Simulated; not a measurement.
# TlCs2F6Bi, a composed functional: a self-consistent calculation at fixed positions

Program: an electronic-structure code (development build), plane waves with its own PAW datasets. The cell is strained, with displaced atoms. It was generated, and needn't be a real material.

## Input

Lengths are in Å, energies in eV and positions fractional. Keys for the starting density, mixing and convergence are left out.

```yaml
crystal:
  lattice:
    - [0.000433, 4.519405, 4.702303]
    - [4.949073, -0.038865, 4.741601]
    - [4.869645, 4.479275, 0.040563]
  atoms:
    - { symbol: Tl, position: [0.522619, 0.461619, 0.520581] }
    - { symbol: Cs, position: [0.243682, 0.250415, 0.276912] }
    - { symbol: Cs, position: [0.770101, 0.764889, 0.725957] }
    - { symbol: F, position: [0.781606, 0.2803, 0.192625] }
    - { symbol: F, position: [0.273074, 0.747105, 0.216888] }
    - { symbol: F, position: [0.174202, 0.767709, 0.809602] }
    - { symbol: F, position: [0.746687, 0.294151, 0.756065] }
    - { symbol: F, position: [0.230169, 0.245216, 0.770871] }
    - { symbol: F, position: [0.727492, 0.803699, 0.215325] }
    - { symbol: Bi, position: [0.0102, 0.991163, 0.022446] }
kpoints:
  mp_grid: { grid: [4, 4, 4], shift: [0.5, 0.5, 0.0] }
magnetization:
  spin_polarized: false
scf:
  occupations: { method: fermi_dirac, width: 0.0188 }
  lower_state_search: "off"
hamiltonian:
  pseudopotentials: { kind: paw }
  xc: { exchange: { rpw86: 0.24, b88: 0.76 }, correlation: lyp }
basis:
  ecutwfc: 420
```

## Result

- Free energy: -40190.1271 eV per cell, -4019.0127 eV per atom (its zero depends on the PAW datasets)
- Energy extrapolated to zero smearing: -40190.1271 eV per cell
- Valence electrons: 88
- k-points at the start of the run: 32
- Spin: not polarised

Electrons near each atom are the smooth valence density's integral over a sphere (radii in Å: Tl 1.40, Cs 1.40, F 0.96, Bi 1.40). The spheres may overlap, only waves up to 11 Å⁻¹ are summed, and the values aren't ionic charges.

| Atom | Electrons |
|---|---|
| Tl 1 | 11.33 |
| Cs 2 | 6.67 |
| Cs 3 | 6.68 |
| F 4 | 6.68 |
| F 5 | 6.72 |
| F 6 | 6.69 |
| F 7 | 6.72 |
| F 8 | 6.70 |
| F 9 | 6.68 |
| Bi 10 | 12.75 |

Long-wave Fourier components of the smooth valence density, as its integral over the cell times exp(-iG·r), in electrons:

| h k l | d, Å | Re | Im |
|---|---|---|---|
| 0 1 0 | 5.488 | 2.01 | -1.92 |
| 1 0 0 | 5.431 | 5.48 | 1.40 |
| 1 1 1 | 5.428 | 3.86 | -1.72 |
| 0 0 1 | 5.369 | 7.99 | -0.10 |
| 0 1 1 | 4.908 | 23.0 | 0.70 |
| 1 1 0 | 4.701 | 21.7 | -0.48 |
| 1 0 1 | 4.518 | 21.5 | -0.47 |
| 1 2 1 | 3.424 | 11.7 | 0.58 |
| 1 0 -1 | 3.367 | 14.6 | -3.65 |
| 1 -1 0 | 3.352 | 12.1 | -4.50 |
| 1 1 2 | 3.297 | 12.2 | -3.11 |
| 2 1 1 | 3.258 | 10.7 | -2.58 |
| 0 1 -1 | 3.257 | 10.8 | 7.12 |
| 0 2 1 | 2.952 | -3.61 | -1.47 |

This state isn't known to be the ground state.
